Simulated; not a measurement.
# Pb2Pt4O8, PBE: a self-consistent calculation at fixed positions

Program: an electronic-structure code (development build), plane waves with its own PAW datasets. The cell is a slab in vacuum. It was generated, and needn't be a real material.

## Input

Lengths are in Å, energies in eV and positions fractional. Keys for the starting density, mixing and convergence are left out.

```yaml
crystal:
  lattice:
    - [5.932368, 0.0, 0.0]
    - [-1.567593, -5.079231, 0.0]
    - [0.0, 0.0, 21.27198729]
  atoms:
    - { symbol: Pb, position: [0.92347, 0.126457, 0.38599033] }
    - { symbol: Pb, position: [0.258647, 0.748255, 0.4632017] }
    - { symbol: Pt, position: [0.818231, 0.245543, 0.5545358] }
    - { symbol: Pt, position: [0.604162, 0.43037, 0.42114799] }
    - { symbol: Pt, position: [0.824506, 0.759647, 0.55339744] }
    - { symbol: Pt, position: [0.301454, 0.255801, 0.55687068] }
    - { symbol: O, position: [0.52832, 0.188203, 0.49662483] }
    - { symbol: O, position: [0.089855, 0.319993, 0.61400967] }
    - { symbol: O, position: [0.154587, 0.870374, 0.55583599] }
    - { symbol: O, position: [0.480881, 0.643784, 0.55817578] }
    - { symbol: O, position: [0.33741, 0.160527, 0.38827757] }
    - { symbol: O, position: [0.844087, 0.700719, 0.4655786] }
    - { symbol: O, position: [0.057916, 0.311559, 0.49716564] }
    - { symbol: O, position: [0.556719, 0.180923, 0.6108993] }
kpoints:
  mp_grid: { grid: [3, 4, 1], shift: [0.0, 0.0, 0.0] }
magnetization:
  spin_polarized: false
scf:
  occupations: { method: fermi_dirac }
hamiltonian:
  pseudopotentials: { kind: paw }
  xc: pbe
basis:
  ecutwfc: 420
```

## Result

- Free energy: -78427.6758 eV per cell, -5601.9768 eV per atom (its zero depends on the PAW datasets)
- Energy extrapolated to zero smearing: -78427.5306 eV per cell
- Valence electrons: 148
- k-points at the start of the run: 7
- Spin: not polarised

Electrons near each atom are the smooth valence density's integral over a sphere (radii in Å: Pb 1.40, Pt 1.40, O 0.95). The spheres may overlap, only waves up to 11 Å⁻¹ are summed, and the values aren't ionic charges.

| Atom | Electrons |
|---|---|
| Pb 1 | 11.81 |
| Pb 2 | 11.96 |
| Pt 3 | 17.77 |
| Pt 4 | 17.29 |
| Pt 5 | 17.54 |
| Pt 6 | 17.82 |
| O 7 | 5.73 |
| O 8 | 5.65 |
| O 9 | 5.76 |
| O 10 | 5.63 |
| O 11 | 5.58 |
| O 12 | 5.73 |
| O 13 | 5.81 |
| O 14 | 5.59 |

Long-wave Fourier components of the smooth valence density, as the integral over the cell of the density times exp(-iG·r), in electrons:

| h k l | d, Å | Re | Im |
|---|---|---|---|
| 0 0 1 | 21.272 | -132 | 4.10 |
| 0 0 2 | 10.636 | 91.2 | -10.2 |
| 0 0 3 | 7.091 | -41.1 | 18.1 |
| 1 0 0 | 5.668 | 2.41 | 8.82 |
| 1 0 1 | 5.477 | -0.34 | -5.41 |
| 1 0 -1 | 5.477 | -3.45 | -9.91 |
| 0 0 4 | 5.318 | -1.25 | -25.6 |
| 0 1 0 | 5.079 | -3.62 | -28.9 |
| 1 0 2 | 5.002 | -0.78 | -0.55 |
| 1 0 -2 | 5.002 | 2.66 | 9.69 |
| 0 1 1 | 4.940 | 5.58 | 22.7 |
| 0 1 -1 | 4.940 | 3.38 | 22.4 |
| 0 1 2 | 4.583 | -9.26 | -9.04 |
| 0 1 -2 | 4.583 | -3.05 | -4.82 |

This state isn't known to be the ground state.
